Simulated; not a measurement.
# NaLi5Sn4, r2SCANh: a self-consistent calculation at fixed positions

Program: an electronic-structure code (development build), plane waves with its own PAW datasets. The cell is strained, with displaced atoms. It was generated, and needn't be a real material.

## Input

Lengths are in Å, energies in eV and positions fractional. Keys for the starting density, mixing and convergence are left out.

```yaml
crystal:
  lattice:
    - [4.727138, -0.017822, -0.046525]
    - [-2.379003, 4.244475, 0.048124]
    - [-2.473156, 1.485211, 10.857225]
  atoms:
    - { symbol: Na, position: [0.508169, 0.483064, 0.493645] }
    - { symbol: Li, position: [0.576407, 0.374329, 0.784049] }
    - { symbol: Li, position: [0.916979, 0.052173, 0.819806] }
    - { symbol: Sn, position: [0.749049, 0.233791, 0.283101] }
    - { symbol: Sn, position: [0.641657, 0.276546, 0.042273] }
    - { symbol: Li, position: [0.858469, 0.113442, 0.589685] }
    - { symbol: Sn, position: [0.284286, 0.804778, 0.651475] }
    - { symbol: Li, position: [0.06279, 0.881384, 0.181989] }
    - { symbol: Sn, position: [0.318428, 0.674967, 0.943192] }
    - { symbol: Li, position: [0.197477, 0.907118, 0.405135] }
kpoints:
  mp_grid: { grid: [3, 3, 1], shift: [0, 0, 0] }
magnetization:
  spin_polarized: false
scf:
  occupations: { method: gaussian, width: 0.0455 }
hamiltonian:
  pseudopotentials: { kind: paw }
  xc: r2scanh
basis:
  ecutwfc: 500
```

## Result

The hybrid ran on the mesh above. Its free energy and density were then corrected to a 5×4×2 mesh, by adding the change that an r2SCAN run showed between the two meshes.

- Free energy: -26670.2147 eV per cell, -2667.0215 eV per atom (its zero depends on the PAW datasets)
- Valence electrons: 80
- k-points at the start of the run: 5
- Spin: not polarised

Electrons near each atom are the smooth valence density's integral over a sphere (radii in Å: Na 1.40, Li 1.40, Sn 1.40). The spheres may overlap, only waves up to 11 Å⁻¹ are summed, and the values aren't ionic charges.

| Atom | Electrons |
|---|---|
| Na 1 | 8.29 |
| Li 2 | 2.61 |
| Li 3 | 2.55 |
| Sn 4 | 12.32 |
| Sn 5 | 12.34 |
| Li 6 | 2.73 |
| Sn 7 | 12.34 |
| Li 8 | 2.57 |
| Sn 9 | 12.22 |
| Li 10 | 2.69 |

Long-wave Fourier components of the smooth valence density, as its integral over the cell times exp(-iG·r), in electrons:

| h k l | d, Å | Re | Im |
|---|---|---|---|
| 0 0 1 | 10.824 | 4.32 | 1.27 |
| 0 0 2 | 5.412 | 8.57 | -2.92 |
| 0 1 0 | 4.193 | -3.62 | -3.26 |
| 1 -1 -1 | 4.119 | -3.77 | -1.10 |
| 0 1 1 | 4.110 | -21.4 | -4.01 |
| 1 0 0 | 4.076 | -16.3 | 0.11 |
| 1 0 -1 | 3.999 | -20.4 | 5.70 |
| 1 -1 0 | 3.990 | -23.3 | -3.44 |
| 0 1 -1 | 3.737 | 15.5 | -3.28 |
| 1 -1 -2 | 3.723 | 14.8 | -5.21 |
| 1 0 1 | 3.654 | 15.7 | -0.04 |
| 0 0 3 | 3.608 | 14.5 | 9.76 |
| 0 1 2 | 3.567 | -11.1 | -1.32 |
| 1 0 -2 | 3.494 | -12.3 | -6.64 |

This state isn't known to be the ground state.
